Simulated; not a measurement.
# Ir4Cm2, PBE: a self-consistent calculation at fixed positions

Program: an electronic-structure code (development build), plane waves with its own PAW datasets. The cell is strained, with displaced atoms. It was generated, and needn't be a real material.

## Input

Lengths are in Å, energies in eV and positions fractional. Keys for the starting density, mixing and convergence are left out.

```yaml
crystal:
  lattice:
    - [-0.017153, 3.828008, 4.002324]
    - [3.90152, -0.034217, 4.019388]
    - [3.709852, 3.653404, 0.157451]
  atoms:
    - { symbol: Ir, position: [0.610349, 0.651579, 0.623743] }
    - { symbol: Ir, position: [0.164734, 0.569177, 0.58859] }
    - { symbol: Ir, position: [0.645336, 0.570666, 0.095231] }
    - { symbol: Ir, position: [0.59199, 0.135132, 0.657933] }
    - { symbol: Cm, position: [0.027551, 0.045818, 0.970426] }
    - { symbol: Cm, position: [0.273659, 0.293894, 0.23531] }
kpoints:
  mp_grid: { grid: [4, 4, 4], shift: [0.5, 0.0, 0.5] }
magnetization:
  spin_polarized: false
scf:
  occupations: { method: fermi_dirac }
  lower_state_search: "off"
hamiltonian:
  pseudopotentials: { kind: paw }
  xc: pbe
basis:
  ecutwfc: 420
```

## Result

- Free energy: -80123.7811 eV per cell, -13353.9635 eV per atom (its zero depends on the PAW datasets)
- Energy extrapolated to zero smearing: -80123.2575 eV per cell
- Valence electrons: 104
- k-points at the start of the run: 32
- Spin: not polarised

Electrons near each atom are the smooth valence density's integral over a sphere (radii in Å: Ir 1.40, Cm 1.40). The spheres may overlap, only waves up to 11 Å⁻¹ are summed, and the values aren't ionic charges.

| Atom | Electrons |
|---|---|
| Ir 1 | 16.10 |
| Ir 2 | 16.24 |
| Ir 3 | 16.27 |
| Ir 4 | 16.13 |
| Cm 5 | 15.65 |
| Cm 6 | 15.71 |

Long-wave Fourier components of the smooth valence density, as its integral over the cell times exp(-iG·r), in electrons:

| h k l | d, Å | Re | Im |
|---|---|---|---|
| 0 1 0 | 4.518 | -13.8 | -4.45 |
| 1 0 0 | 4.494 | -11.6 | -0.60 |
| 1 1 1 | 4.457 | 6.30 | -15.2 |
| 0 0 1 | 4.223 | -2.73 | 8.95 |
| 1 1 0 | 3.927 | -1.53 | -0.29 |
| 0 1 1 | 3.807 | 1.99 | 1.01 |
| 1 0 1 | 3.752 | 0.76 | 0.86 |
| 1 2 1 | 2.799 | 10.4 | 5.52 |
| 2 1 1 | 2.766 | 15.1 | -5.10 |
| 1 -1 0 | 2.751 | 17.8 | 3.06 |
| 1 0 -1 | 2.672 | 16.5 | 6.10 |
| 0 1 -1 | 2.662 | 15.1 | -9.89 |
| 1 1 2 | 2.600 | 15.7 | -4.64 |
| 2 2 1 | 2.395 | 10.4 | -22.5 |

This state isn't known to be the ground state.
